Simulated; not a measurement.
# Ba6N4Ge4, r2SCAN: a self-consistent calculation at fixed positions

Program: an electronic-structure code (development build), plane waves with its own PAW datasets. The cell is a crystal's, with a point defect. It was generated, and needn't be a real material. It carries a charge of +1 e.

## Input

Lengths are in Å, energies in eV and positions fractional. Keys for the starting density, mixing and convergence are left out.

```yaml
crystal:
  lattice:
    - [9.854186, -0.054079, 0.113873]
    - [-0.022749, 4.125606, -0.012258]
    - [-4.038185, -0.005374, 9.245795]
  atoms:
    - { symbol: Ba, position: [0.022583, 0.257102, 0.173865] }
    - { symbol: Ba, position: [0.966605, 0.750442, 0.825593] }
    - { symbol: "N", position: [0.071216, 0.254153, 0.680283] }
    - { symbol: "N", position: [0.932703, 0.744039, 0.32606] }
    - { symbol: "N", position: [0.18135, 0.259686, 0.001573] }
    - { symbol: "N", position: [0.820062, 0.75215, 0.001838] }
    - { symbol: Ge, position: [0.246169, 0.245804, 0.847457] }
    - { symbol: Ge, position: [0.749766, 0.761449, 0.152955] }
    - { symbol: Ba, position: [0.420003, 0.252225, 0.445797] }
    - { symbol: Ge, position: [0.5797, 0.740803, 0.556714] }
    - { symbol: Ba, position: [0.614548, 0.257534, 0.854406] }
    - { symbol: Ge, position: [0.386973, 0.760928, 0.147417] }
    - { symbol: Ba, position: [0.811065, 0.239937, 0.440437] }
    - { symbol: Ba, position: [0.188551, 0.747034, 0.559621] }
kpoints:
  mp_grid: { grid: [2, 4, 2], shift: [0.5, 0.0, 0.5] }
magnetization:
  spin_polarized: false
scf:
  occupations: { method: fermi_dirac }
  lower_state_search: "off"
hamiltonian:
  pseudopotentials: { kind: paw }
  xc: r2scan
total_charge: 1
basis:
  ecutwfc: 500
```

## Result

- Free energy: -54549.1430 eV per cell, -3896.3674 eV per atom (its zero depends on the PAW datasets)
- Energy extrapolated to zero smearing: -54549.0428 eV per cell
- Valence electrons: 135
- k-points at the start of the run: 8
- Spin: not polarised

Electrons near each atom are the smooth valence density's integral over a sphere (radii in Å: Ba 1.40, N 1.02, Ge 1.40). The spheres may overlap, only waves up to 11 Å⁻¹ are summed, and the values aren't ionic charges.

| Atom | Electrons |
|---|---|
| Ba 1 | 7.37 |
| Ba 2 | 7.35 |
| N 3 | 4.76 |
| N 4 | 4.72 |
| N 5 | 4.63 |
| N 6 | 4.75 |
| Ge 7 | 13.34 |
| Ge 8 | 13.25 |
| Ba 9 | 7.67 |
| Ge 10 | 13.16 |
| Ba 11 | 7.33 |
| Ge 12 | 12.29 |
| Ba 13 | 7.35 |
| Ba 14 | 7.38 |

Long-wave Fourier components of the smooth valence density, as the integral over the cell of the density times exp(-iG·r), in electrons:

| h k l | d, Å | Re | Im |
|---|---|---|---|
| 0 0 1 | 9.292 | 5.05 | -2.04 |
| 1 0 0 | 9.075 | 0.87 | -0.15 |
| 1 0 -1 | 8.310 | -3.39 | -5.32 |
| 1 0 1 | 5.508 | 22.0 | -2.73 |
| 1 0 -2 | 5.001 | -17.6 | -4.71 |
| 2 0 -1 | 4.899 | -41.6 | 7.67 |
| 0 0 2 | 4.646 | 6.36 | -9.38 |
| 2 0 0 | 4.538 | -8.18 | 0.74 |
| 2 0 -2 | 4.155 | 0.41 | -2.19 |
| 0 1 0 | 4.125 | 0.44 | 12.0 |
| 0 1 -1 | 3.779 | -18.7 | -1.14 |
| 1 -1 0 | 3.773 | 22.3 | 10.5 |
| 0 1 1 | 3.762 | 21.2 | -3.74 |
| 1 1 0 | 3.738 | -22.7 | -10.0 |

This state isn't known to be the ground state.
